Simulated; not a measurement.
# Hg5Lu5Tm2H4, PBE: a self-consistent calculation at fixed positions

Program: an electronic-structure code (development build), plane waves with its own PAW datasets. The cell is a stack of two films. It was generated, and needn't be a real material.

## Input

Lengths are in Å, energies in eV and positions fractional. Keys for the starting density, mixing and convergence are left out.

```yaml
crystal:
  lattice:
    - [3.531774, -0.159957, 0.026632]
    - [0.159957, -3.495201, 0.11923]
    - [0.178715, -0.800101, 24.22306]
  atoms:
    - { symbol: Hg, position: [0.847688, 0.650149, 0.035695] }
    - { symbol: Hg, position: [0.872184, 0.652473, 0.185961] }
    - { symbol: Hg, position: [0.866024, 0.665281, 0.337327] }
    - { symbol: Hg, position: [0.867062, 0.651812, 0.486554] }
    - { symbol: Hg, position: [0.862834, 0.635159, 0.637465] }
    - { symbol: Lu, position: [0.369386, 0.138497, 0.11154] }
    - { symbol: Lu, position: [0.363025, 0.162485, 0.262707] }
    - { symbol: Lu, position: [0.368619, 0.153043, 0.409881] }
    - { symbol: Lu, position: [0.362226, 0.152927, 0.559777] }
    - { symbol: Lu, position: [0.364683, 0.142357, 0.713289] }
    - { symbol: Tm, position: [0.609088, 0.294682, 0.844499] }
    - { symbol: Tm, position: [0.111917, 0.811921, 0.948537] }
    - { symbol: H, position: [0.127395, 0.305726, 0.791004] }
    - { symbol: H, position: [0.604757, 0.787894, 0.896508] }
    - { symbol: H, position: [0.610796, 0.797995, 0.787164] }
    - { symbol: H, position: [0.099725, 0.297499, 0.895296] }
kpoints:
  mp_grid: { grid: [5, 5, 1], shift: [0.0, 0.5, 0.0] }
magnetization:
  spin_polarized: false
scf:
  occupations: { method: fermi_dirac }
  lower_state_search: "off"
hamiltonian:
  pseudopotentials: { kind: paw }
  xc: pbe
basis:
  ecutwfc: 420
```

## Result

- Free energy: -168619.7763 eV per cell, -10538.7360 eV per atom (its zero depends on the PAW datasets)
- Energy extrapolated to zero smearing: -168619.3143 eV per cell
- Valence electrons: 275
- k-points at the start of the run: 13
- Spin: not polarised

Electrons near each atom are the smooth valence density's integral over a sphere (radii in Å: Hg 1.40, Lu 1.40, Tm 1.40, H 0.66). The spheres may overlap, only waves up to 11 Å⁻¹ are summed, and the values aren't ionic charges.

| Atom | Electrons |
|---|---|
| Hg 1 | 18.87 |
| Hg 2 | 18.78 |
| Hg 3 | 18.81 |
| Hg 4 | 18.79 |
| Hg 5 | 18.77 |
| Lu 6 | 22.88 |
| Lu 7 | 22.88 |
| Lu 8 | 22.89 |
| Lu 9 | 22.87 |
| Lu 10 | 22.81 |
| Tm 11 | 20.98 |
| Tm 12 | 21.20 |
| H 13 | 0.68 |
| H 14 | 0.72 |
| H 15 | 0.66 |
| H 16 | 0.72 |

Long-wave Fourier components of the smooth valence density, as its integral over the cell times exp(-iG·r), in electrons:

| h k l | d, Å | Re | Im |
|---|---|---|---|
| 0 0 1 | 24.181 | -12.1 | -17.7 |
| 0 0 2 | 12.090 | 5.93 | -9.46 |
| 0 0 3 | 8.060 | 4.19 | 3.77 |
| 0 0 4 | 6.045 | -9.02 | 3.94 |
| 0 0 5 | 4.836 | -11.3 | -3.72 |
| 0 0 6 | 4.030 | -3.70 | -9.59 |
| 1 0 0 | 3.521 | -16.2 | -16.7 |
| 1 0 1 | 3.489 | 9.15 | -2.21 |
| 1 0 -1 | 3.479 | 15.6 | 15.3 |
| 0 1 0 | 3.479 | 15.5 | -18.7 |
| 0 1 1 | 3.476 | 8.35 | 16.7 |
| 0 0 7 | 3.454 | 23.8 | 29.2 |
| 0 1 -1 | 3.412 | -14.3 | 18.3 |
| 0 1 2 | 3.403 | -1.72 | 30.5 |

This state isn't known to be the ground state.
